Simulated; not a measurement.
# Ce2Pt2Si4, PBE: a self-consistent calculation at fixed positions

Program: an electronic-structure code (development build), plane waves with its own PAW datasets. The cell is disordered. It was generated, and needn't be a real material.

## Input

Lengths are in Å, energies in eV and positions fractional. Keys for the starting density, mixing and convergence are left out.

```yaml
crystal:
  lattice:
    - [5.373871, -0.462277, -0.427563]
    - [-0.727783, 5.956392, -0.087127]
    - [-0.616683, -0.848255, 4.972983]
  atoms:
    - { symbol: Ce, position: [0.585741, 0.5093, 0.61307] }
    - { symbol: Ce, position: [0.864009, 0.087002, 0.809856] }
    - { symbol: Pt, position: [0.01248, 0.354798, 0.390128] }
    - { symbol: Pt, position: [0.502319, 0.847893, 0.232682] }
    - { symbol: Si, position: [0.205467, 0.782852, 0.786784] }
    - { symbol: Si, position: [0.872975, 0.675716, 0.215487] }
    - { symbol: Si, position: [0.346489, 0.412172, 0.047514] }
    - { symbol: Si, position: [0.182178, 0.011117, 0.430348] }
kpoints:
  mp_grid: { grid: [4, 3, 4], shift: [0.0, 0.5, 0.0] }
magnetization:
  spin_polarized: false
scf:
  occupations: { method: fermi_dirac }
  lower_state_search: "off"
hamiltonian:
  pseudopotentials: { kind: paw }
  xc: pbe
basis:
  ecutwfc: 420
```

## Result

- Free energy: -40743.6147 eV per cell, -5092.9518 eV per atom (its zero depends on the PAW datasets)
- Energy extrapolated to zero smearing: -40743.4359 eV per cell
- Valence electrons: 76
- k-points at the start of the run: 26
- Spin: not polarised

Electrons near each atom are the smooth valence density's integral over a sphere (radii in Å: Ce 1.40, Pt 1.40, Si 1.40). The spheres may overlap, only waves up to 11 Å⁻¹ are summed, and the values aren't ionic charges.

| Atom | Electrons |
|---|---|
| Ce 1 | 9.53 |
| Ce 2 | 9.46 |
| Pt 3 | 17.14 |
| Pt 4 | 17.15 |
| Si 5 | 3.36 |
| Si 6 | 3.59 |
| Si 7 | 3.33 |
| Si 8 | 3.70 |

Long-wave Fourier components of the smooth valence density, as its integral over the cell times exp(-iG·r), in electrons:

| h k l | d, Å | Re | Im |
|---|---|---|---|
| 0 1 0 | 5.743 | -2.14 | -0.12 |
| 1 0 0 | 5.161 | 0.43 | 4.47 |
| 0 0 1 | 4.884 | -11.8 | -13.1 |
| 1 -1 0 | 4.404 | -5.88 | 23.1 |
| 0 1 -1 | 4.180 | 4.41 | 8.44 |
| 1 0 -1 | 4.029 | -1.71 | -4.41 |
| 1 1 0 | 3.447 | -4.60 | -19.7 |
| 0 1 1 | 3.385 | 15.5 | 6.29 |
| 1 -1 -1 | 3.322 | -10.3 | -14.2 |
| 1 1 -1 | 3.275 | 17.7 | -10.6 |
| 1 -1 1 | 3.222 | 13.1 | 10.6 |
| 1 0 1 | 3.205 | -10.7 | 4.04 |
| 0 2 0 | 2.872 | -0.06 | 16.0 |
| 1 -2 0 | 2.815 | -6.90 | 5.45 |

This state isn't known to be the ground state.
